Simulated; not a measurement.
# Co2TaGa, a composed functional: a self-consistent calculation at fixed positions

Program: an electronic-structure code (development build), plane waves with its own PAW datasets. The cell is strained, with displaced atoms. It was generated, and needn't be a real material.

## Input

Lengths are in Å, energies in eV and positions fractional. Keys for the starting density, mixing and convergence are left out.

```yaml
crystal:
  lattice:
    - [-0.079697, 2.967081, 2.903152]
    - [2.902788, -0.085571, 2.909026]
    - [2.924667, 2.994835, -0.107451]
  atoms:
    - { symbol: Co, position: [0.260378, 0.271439, 0.229578] }
    - { symbol: Co, position: [0.757661, 0.681167, 0.790146] }
    - { symbol: Ta, position: [0.506879, 0.525936, 0.482108] }
    - { symbol: Ga, position: [0.985521, 0.003917, 0.00304] }
kpoints:
  mp_grid: { grid: [5, 5, 5], shift: [0.0, 0.0, 0.5] }
magnetization:
  spin_polarized: false
scf:
  occupations: { method: fermi_dirac }
  lower_state_search: "off"
hamiltonian:
  pseudopotentials: { kind: paw }
  xc: { exchange: rpbe, correlation: lda }
basis:
  ecutwfc: 420
```

## Result

- Free energy: -24173.1080 eV per cell, -6043.2770 eV per atom (its zero depends on the PAW datasets)
- Energy extrapolated to zero smearing: -24173.0444 eV per cell
- Valence electrons: 60
- k-points at the start of the run: 63
- Spin: not polarised

Electrons near each atom are the smooth valence density's integral over a sphere (radii in Å: Co 1.39, Ta 1.40, Ga 1.40). The spheres may overlap, only waves up to 11 Å⁻¹ are summed, and the values aren't ionic charges.

| Atom | Electrons |
|---|---|
| Co 1 | 17.12 |
| Co 2 | 17.18 |
| Ta 3 | 11.45 |
| Ga 4 | 12.52 |

Long-wave Fourier components of the smooth valence density, as the integral over the cell of the density times exp(-iG·r), in electrons:

| h k l | d, Å | Re | Im |
|---|---|---|---|
| 0 0 1 | 3.499 | 7.34 | -1.39 |
| 0 1 0 | 3.463 | -5.31 | -0.11 |
| 1 0 0 | 3.457 | 1.88 | 1.24 |
| 1 1 1 | 3.334 | 5.01 | 1.24 |
| 1 0 1 | 3.022 | -9.12 | 4.13 |
| 1 1 0 | 2.957 | -8.67 | -2.99 |
| 0 1 1 | 2.952 | -9.51 | -2.93 |
| 0 1 -1 | 2.155 | 28.9 | 2.70 |
| 1 -1 0 | 2.133 | 30.2 | -2.69 |
| 1 0 -1 | 2.127 | 30.9 | 0.31 |
| 1 1 2 | 2.090 | 30.7 | -0.36 |
| 2 1 1 | 2.074 | 30.3 | -0.04 |
| 1 2 1 | 2.054 | 28.5 | 2.49 |
| 1 -1 1 | 1.839 | 11.3 | -2.14 |

This state isn't known to be the ground state. Spin polarisation was switched off, and a magnetic state may lie much lower.
